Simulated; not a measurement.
# RbClO4, r2SCAN: a self-consistent calculation at fixed positions

Program: an electronic-structure code (development build), plane waves with its own PAW datasets. The cell is a slab in vacuum. It was generated, and needn't be a real material.

## Input

Lengths are in Å, energies in eV and positions fractional. Keys for the starting density, mixing and convergence are left out.

```yaml
crystal:
  lattice:
    - [5.59774, 0.0, 0.0]
    - [2.915875, -4.88501, 0.0]
    - [0.0, 0.0, 19.9202478]
  atoms:
    - { symbol: Rb, position: [0.579081, 0.555573, 0.42670152] }
    - { symbol: Cl, position: [0.20324, 0.254517, 0.53776801] }
    - { symbol: O, position: [0.384611, 0.416118, 0.56445955] }
    - { symbol: O, position: [0.857175, 0.410995, 0.57329848] }
    - { symbol: O, position: [0.390515, 0.890049, 0.56357261] }
    - { symbol: O, position: [0.233918, 0.24021, 0.45504713] }
kpoints:
  mp_grid: { grid: [4, 4, 1], shift: [0.0, 0.0, 0.0] }
magnetization:
  spin_polarized: false
scf:
  occupations: { method: fermi_dirac, width: 0.012 }
  lower_state_search: "off"
hamiltonian:
  pseudopotentials: { kind: paw }
  xc: r2scan
efield:
  axis: 3
  dipole_correction: true
basis:
  ecutwfc: 500
```

## Result

- Free energy: -6622.7714 eV per cell, -1103.7952 eV per atom (its zero depends on the PAW datasets)
- Energy extrapolated to zero smearing: -6622.7714 eV per cell
- Valence electrons: 40
- k-points at the start of the run: 10
- Spin: not polarised

Electrons near each atom are the smooth valence density's integral over a sphere (radii in Å: Rb 1.40, Cl 1.28, O 0.95). The spheres may overlap, only waves up to 11 Å⁻¹ are summed, and the values aren't ionic charges.

| Atom | Electrons |
|---|---|
| Rb 1 | 7.42 |
| Cl 2 | 6.89 |
| O 3 | 5.41 |
| O 4 | 5.36 |
| O 5 | 5.35 |
| O 6 | 5.63 |

Long-wave Fourier components of the smooth valence density, as its integral over the cell times exp(-iG·r), in electrons:

| h k l | d, Å | Re | Im |
|---|---|---|---|
| 0 0 1 | 19.920 | -36.6 | 3.64 |
| 0 0 2 | 9.960 | 27.4 | -6.64 |
| 0 0 3 | 6.640 | -14.7 | 8.47 |
| 0 0 4 | 4.980 | 1.72 | -8.78 |
| 1 1 0 | 4.907 | -5.92 | -12.4 |
| 0 1 0 | 4.885 | -10.7 | -10.3 |
| 1 0 0 | 4.807 | -8.36 | -9.89 |
| 1 1 1 | 4.764 | 6.23 | 9.75 |
| 1 1 -1 | 4.764 | 5.63 | 12.6 |
| 0 1 1 | 4.744 | 11.0 | 10.2 |
| 0 1 -1 | 4.744 | 7.99 | 9.47 |
| 1 0 1 | 4.673 | 9.17 | 10.6 |
| 1 0 -1 | 4.673 | 5.76 | 8.69 |
| 1 1 2 | 4.402 | -6.50 | -5.45 |

This state isn't known to be the ground state.
